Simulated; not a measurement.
# Cs2YBr6Na, PBE: a self-consistent calculation at fixed positions

Program: an electronic-structure code (development build), plane waves with its own PAW datasets. The cell is a known structure type with other elements put in, at an estimated volume. It was generated, and needn't be a real material.

## Input

Lengths are in Å, energies in eV and positions fractional. Keys for the starting density, mixing and convergence are left out.

```yaml
crystal:
  lattice:
    - [0.0, 5.513346, 5.513346]
    - [5.513346, 0.0, 5.513346]
    - [5.513346, 5.513346, 0.0]
  atoms:
    - { symbol: Cs, position: [0.25, 0.25, 0.25] }
    - { symbol: Cs, position: [0.75, 0.75, 0.75] }
    - { symbol: "Y", position: [0.0, 0.0, 0.0] }
    - { symbol: Br, position: [0.7561, 0.2439, 0.2439] }
    - { symbol: Br, position: [0.2439, 0.7561, 0.2439] }
    - { symbol: Br, position: [0.2439, 0.7561, 0.7561] }
    - { symbol: Br, position: [0.7561, 0.2439, 0.7561] }
    - { symbol: Br, position: [0.2439, 0.2439, 0.7561] }
    - { symbol: Br, position: [0.7561, 0.7561, 0.2439] }
    - { symbol: Na, position: [0.5, 0.5, 0.5] }
kpoints:
  mp_grid: { grid: [3, 3, 3], shift: [0.0, 0.0, 0.0] }
magnetization:
  spin_polarized: false
scf:
  occupations: { method: fermi_dirac, width: 0.0266 }
  lower_state_search: "off"
hamiltonian:
  pseudopotentials: { kind: paw }
  xc: pbe
basis:
  ecutwfc: 420
```

## Result

- Free energy: -33393.9106 eV per cell, -3339.3911 eV per atom (its zero depends on the PAW datasets)
- Energy extrapolated to zero smearing: -33393.9106 eV per cell
- Valence electrons: 80
- k-points at the start of the run: 4
- Spin: not polarised

Electrons near each atom are the smooth valence density's integral over a sphere (radii in Å: Cs 1.40, Y 1.40, Br 1.40, Na 1.40). The spheres may overlap, only waves up to 11 Å⁻¹ are summed, and the values aren't ionic charges.

| Atom | Electrons |
|---|---|
| Cs 1 | 6.68 |
| Cs 2 | 6.68 |
| Y 3 | 8.96 |
| Br 4 | 6.16 |
| Br 5 | 6.16 |
| Br 6 | 6.16 |
| Br 7 | 6.16 |
| Br 8 | 6.16 |
| Br 9 | 6.16 |
| Na 10 | 8.32 |

Long-wave Fourier components of the smooth valence density, as its integral over the cell times exp(-iG·r), in electrons:

| h k l | d, Å | Re | Im |
|---|---|---|---|
| 0 1 0 | 6.366 | 2.08 | 0.00 |
| 1 0 0 | 6.366 | 2.08 | 0.00 |
| 1 1 1 | 6.366 | 2.08 | 0.00 |
| 0 0 1 | 6.366 | 2.08 | 0.00 |
| 0 1 1 | 5.513 | 14.8 | 0.00 |
| 1 0 1 | 5.513 | 14.8 | 0.00 |
| 1 1 0 | 5.513 | 14.8 | 0.00 |
| 1 1 2 | 3.898 | 14.5 | 0.00 |
| 1 -1 0 | 3.898 | 14.5 | 0.00 |
| 0 1 -1 | 3.898 | 14.5 | 0.00 |
| 1 0 -1 | 3.898 | 14.5 | 0.00 |
| 1 2 1 | 3.898 | 14.5 | 0.00 |
| 2 1 1 | 3.898 | 14.5 | 0.00 |
| 0 2 1 | 3.325 | -1.36 | 0.00 |

This state isn't known to be the ground state.
